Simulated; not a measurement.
# ONH3, r2SCAN0: a self-consistent calculation at fixed positions

Program: an electronic-structure code (development build), plane waves with its own PAW datasets. The system is an isolated atom, molecule or cluster in a periodic box.

## Input

Lengths are in Å, energies in eV and positions fractional. Keys for the starting density, mixing and convergence are left out.

```yaml
crystal:
  lattice:
    - [9.94023, 0.0, 0.0]
    - [0.0, 9.208214, 0.0]
    - [0.0, 0.0, 8.208166]
  atoms:
    - { symbol: O, position: [0.443691089, 0.494620973, 0.541053615] }
    - { symbol: "N", position: [0.570128045, 0.512714768, 0.458946385] }
    - { symbol: H, position: [0.378975971, 0.555787334, 0.466884305] }
    - { symbol: H, position: [0.618050819, 0.409103039, 0.508216538] }
    - { symbol: H, position: [0.621024029, 0.590896961, 0.511929808] }
kpoints:
  mp_grid: { grid: [1, 1, 1], shift: [0, 0, 0] }
magnetization:
  spin_polarized: false
scf:
  occupations: { method: cold, width: 0.1568 }
hamiltonian:
  pseudopotentials: { kind: paw }
  xc: r2scan0
basis:
  ecutwfc: 500
```

## Result

- Free energy: -998.2629 eV per cell, -199.6526 eV per atom (its zero depends on the PAW datasets)
- Valence electrons: 14
- k-points at the start of the run: 1
- Spin: not polarised

Electrons near each atom are the smooth valence density's integral over a sphere (radii in Å: O 0.95, N 1.02, H 0.66). The spheres may overlap, only waves up to 11 Å⁻¹ are summed, and the values aren't ionic charges.

| Atom | Electrons |
|---|---|
| O 1 | 5.87 |
| N 2 | 5.37 |
| H 3 | 0.87 |
| H 4 | 0.78 |
| H 5 | 1.05 |

Long-wave Fourier components of the smooth valence density, as its integral over the cell times exp(-iG·r), in electrons:

| h k l | d, Å | Re | Im |
|---|---|---|---|
| 1 0 0 | 9.940 | -12.0 | 0.62 |
| 0 1 0 | 9.208 | -13.1 | 0.41 |
| 0 0 1 | 8.208 | -12.8 | 0.17 |
| 1 1 0 | 6.755 | 11.2 | -0.78 |
| 1 -1 0 | 6.755 | 11.4 | -0.14 |
| 1 0 1 | 6.329 | 11.9 | -0.77 |
| 1 0 -1 | 6.329 | 9.98 | -0.34 |
| 0 1 1 | 6.127 | 12.1 | -0.55 |
| 0 1 -1 | 6.127 | 11.8 | -0.19 |
| 1 1 1 | 5.216 | -11.3 | 0.90 |
| 1 1 -1 | 5.216 | -9.12 | 0.47 |
| 1 -1 1 | 5.216 | -11.2 | 0.33 |
| 1 -1 -1 | 5.216 | -9.60 | -0.10 |
| 2 0 0 | 4.970 | 7.18 | -0.61 |

This state isn't known to be the ground state.
